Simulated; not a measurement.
# GaRh, r2SCAN: a self-consistent calculation at fixed positions

Program: an electronic-structure code (development build), plane waves with its own PAW datasets. The cell is strained, with displaced atoms. It was generated, and needn't be a real material.

## Input

Lengths are in Å, energies in eV and positions fractional. Keys for the starting density, mixing and convergence are left out.

```yaml
crystal:
  lattice:
    - [3.030442, -0.001081, 0.007641]
    - [-0.001081, 3.034356, 0.023941]
    - [0.007641, 0.023941, 3.007069]
  atoms:
    - { symbol: Ga, position: [0.010575, 0.946182, 0.135418] }
    - { symbol: Rh, position: [0.57018, 0.4322, 0.46026] }
kpoints:
  mp_grid: { grid: [6, 6, 6], shift: [0.5, 0.5, 0.5] }
magnetization:
  spin_polarized: false
scf:
  occupations: { method: fermi_dirac, width: 0.0299 }
  lower_state_search: "off"
hamiltonian:
  pseudopotentials: { kind: paw }
  xc: r2scan
basis:
  ecutwfc: 500
```

## Result

- Free energy: -10206.0812 eV per cell, -5103.0406 eV per atom (its zero depends on the PAW datasets)
- Energy extrapolated to zero smearing: -10206.0789 eV per cell
- Valence electrons: 30
- k-points at the start of the run: 108
- Spin: not polarised

Electrons near each atom are the smooth valence density's integral over a sphere (radii in Å: Ga 1.40, Rh 1.40). The spheres may overlap, only waves up to 11 Å⁻¹ are summed, and the values aren't ionic charges.

| Atom | Electrons |
|---|---|
| Ga 1 | 12.72 |
| Rh 2 | 16.63 |

Long-wave Fourier components of the smooth valence density, as the integral over the cell of the density times exp(-iG·r), in electrons:

| h k l | d, Å | Re | Im |
|---|---|---|---|
| 0 1 0 | 3.034 | -1.29 | -1.48 |
| 1 0 0 | 3.030 | -0.71 | 4.08 |
| 0 0 1 | 3.007 | -4.45 | -9.61 |
| 0 1 1 | 2.153 | 12.1 | 1.04 |
| 1 -1 0 | 2.145 | 11.5 | -8.49 |
| 1 1 0 | 2.143 | 14.4 | 1.85 |
| 1 0 1 | 2.140 | 11.7 | -7.20 |
| 1 0 -1 | 2.129 | 10.7 | 0.48 |
| 0 1 -1 | 2.119 | 9.82 | 7.98 |
| 1 1 1 | 1.758 | 0.01 | -4.67 |
| 1 -1 -1 | 1.752 | 3.28 | 7.48 |
| 1 -1 1 | 1.740 | -2.37 | -2.84 |
| 1 1 -1 | 1.733 | -2.37 | 6.93 |
| 0 2 0 | 1.517 | 6.79 | 6.32 |

This state isn't known to be the ground state.
